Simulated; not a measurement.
# Bi8Sm4, a composed functional: a self-consistent calculation at fixed positions

Program: an electronic-structure code (development build), plane waves with its own PAW datasets. The cell is a known structure type with other elements put in, then strained and with its atoms displaced. It was generated, and needn't be a real material.

## Input

Lengths are in Å, energies in eV and positions fractional. Keys for the starting density, mixing and convergence are left out.

```yaml
crystal:
  lattice:
    - [-5.984898, -0.013377, 0.146694]
    - [2.744525, -0.010697, 10.200395]
    - [3.004416, 5.639034, -0.082549]
  atoms:
    - { symbol: Bi, position: [0.050589, 0.08222, 0.258415] }
    - { symbol: Bi, position: [0.197894, 0.420018, 0.258605] }
    - { symbol: Bi, position: [0.944442, 0.900502, 0.75082] }
    - { symbol: Bi, position: [0.761655, 0.599241, 0.768852] }
    - { symbol: Bi, position: [0.476742, 0.245913, 0.913318] }
    - { symbol: Bi, position: [0.807897, 0.23741, 0.583349] }
    - { symbol: Bi, position: [0.533934, 0.748674, 0.063798] }
    - { symbol: Bi, position: [0.203081, 0.751141, 0.402991] }
    - { symbol: Sm, position: [0.495111, 0.009126, 0.231075] }
    - { symbol: Sm, position: [0.757314, 0.503456, 0.266397] }
    - { symbol: Sm, position: [0.492765, 0.998702, 0.75861] }
    - { symbol: Sm, position: [0.25397, 0.491924, 0.742987] }
kpoints:
  mp_grid: { grid: [4, 2, 3], shift: [0.0, 0.5, 0.5] }
magnetization:
  spin_polarized: false
scf:
  occupations: { method: fermi_dirac }
  lower_state_search: "off"
hamiltonian:
  pseudopotentials: { kind: paw }
  xc:
    exchange: { pbe: { weight: 1.0, kappa: 0.807, mu: 0.2458 } }
    correlation: lda
basis:
  ecutwfc: 420
```

## Result

- Free energy: -133683.9899 eV per cell, -11140.3325 eV per atom (its zero depends on the PAW datasets)
- Energy extrapolated to zero smearing: -133683.0915 eV per cell
- Valence electrons: 184
- k-points at the start of the run: 12
- Spin: not polarised

Electrons near each atom are the smooth valence density's integral over a sphere (radii in Å: Bi 1.40, Sm 1.40). The spheres may overlap, only waves up to 11 Å⁻¹ are summed, and the values aren't ionic charges.

| Atom | Electrons |
|---|---|
| Bi 1 | 12.96 |
| Bi 2 | 12.97 |
| Bi 3 | 12.95 |
| Bi 4 | 12.98 |
| Bi 5 | 13.03 |
| Bi 6 | 12.96 |
| Bi 7 | 12.99 |
| Bi 8 | 12.94 |
| Sm 9 | 13.95 |
| Sm 10 | 13.92 |
| Sm 11 | 13.95 |
| Sm 12 | 13.94 |

Long-wave Fourier components of the smooth valence density, as its integral over the cell times exp(-iG·r), in electrons:

| h k l | d, Å | Re | Im |
|---|---|---|---|
| 0 1 0 | 10.264 | 1.35 | 1.58 |
| 0 0 1 | 5.632 | 1.68 | 0.76 |
| 1 0 -1 | 5.179 | -14.5 | 7.38 |
| 1 0 0 | 5.158 | -13.6 | 0.49 |
| 0 2 0 | 5.132 | 23.0 | -3.17 |
| 1 -1 -1 | 5.069 | 12.4 | -8.13 |
| 1 -1 0 | 5.056 | -11.2 | 0.40 |
| 0 1 -1 | 4.944 | 3.98 | 1.82 |
| 0 1 1 | 4.931 | 0.46 | 3.40 |
| 1 1 -1 | 4.279 | 6.07 | -0.31 |
| 1 1 0 | 4.263 | -8.99 | -0.22 |
| 1 -2 -1 | 4.098 | -10.2 | 3.43 |
| 1 -2 0 | 4.095 | -13.2 | -7.78 |
| 0 2 -1 | 3.800 | 1.23 | 3.91 |

A later search on this cell and these settings reached a state 1.6 meV per atom lower, so the state above isn't the ground state.
